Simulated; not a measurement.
# GaO2Cu, r2SCAN: a self-consistent calculation at fixed positions

Program: an electronic-structure code (development build), plane waves with its own PAW datasets. The cell is strained, with displaced atoms. It was generated, and needn't be a real material.

## Input

Lengths are in Å, energies in eV and positions fractional. Keys for the starting density, mixing and convergence are left out.

```yaml
crystal:
  lattice:
    - [0.802806, -1.38541, -2.683583]
    - [-0.024082, 1.581839, -2.686319]
    - [5.262287, 1.292141, 2.682692]
  atoms:
    - { symbol: Ga, position: [0.567306, 0.479282, 0.488184] }
    - { symbol: O, position: [0.140132, 0.095435, 0.347519] }
    - { symbol: O, position: [0.919641, 0.889675, 0.682499] }
    - { symbol: Cu, position: [0.017821, 0.945466, 0.963598] }
kpoints:
  mp_grid: { grid: [7, 7, 3], shift: [0.5, 0.5, 0.0] }
magnetization:
  spin_polarized: false
scf:
  occupations: { method: fermi_dirac }
  lower_state_search: "off"
hamiltonian:
  pseudopotentials: { kind: paw }
  xc: r2scan
basis:
  ecutwfc: 500
```

## Result

- Free energy: -11558.2598 eV per cell, -2889.5650 eV per atom (its zero depends on the PAW datasets)
- Energy extrapolated to zero smearing: -11558.2594 eV per cell
- Valence electrons: 44
- k-points at the start of the run: 74
- Spin: not polarised

Electrons near each atom are the smooth valence density's integral over a sphere (radii in Å: Ga 1.40, O 0.95, Cu 1.40). The spheres may overlap, only waves up to 11 Å⁻¹ are summed, and the values aren't ionic charges.

| Atom | Electrons |
|---|---|
| Ga 1 | 12.69 |
| O 2 | 5.77 |
| O 3 | 5.88 |
| Cu 4 | 19.24 |

Long-wave Fourier components of the smooth valence density, as the integral over the cell of the density times exp(-iG·r), in electrons:

| h k l | d, Å | Re | Im |
|---|---|---|---|
| 0 0 1 | 5.753 | 0.14 | 3.68 |
| 0 0 2 | 2.877 | 17.2 | 8.48 |
| 1 1 -1 | 2.685 | 12.0 | 2.78 |
| 1 0 0 | 2.659 | 12.2 | 0.73 |
| 0 1 0 | 2.631 | 11.1 | 3.78 |
| 1 1 0 | 2.584 | 22.9 | 0.43 |
| 0 1 -1 | 2.577 | 22.6 | 2.13 |
| 1 0 -1 | 2.544 | 21.2 | -8.49 |
| 1 1 -2 | 2.305 | 12.4 | -6.51 |
| 1 0 1 | 2.301 | 13.3 | 0.72 |
| 0 1 1 | 2.243 | 11.4 | 8.56 |
| 0 1 -2 | 2.146 | -1.39 | -2.70 |
| 1 1 1 | 2.126 | -2.59 | 8.38 |
| 1 0 -2 | 2.095 | -2.22 | -2.47 |

This state isn't known to be the ground state.
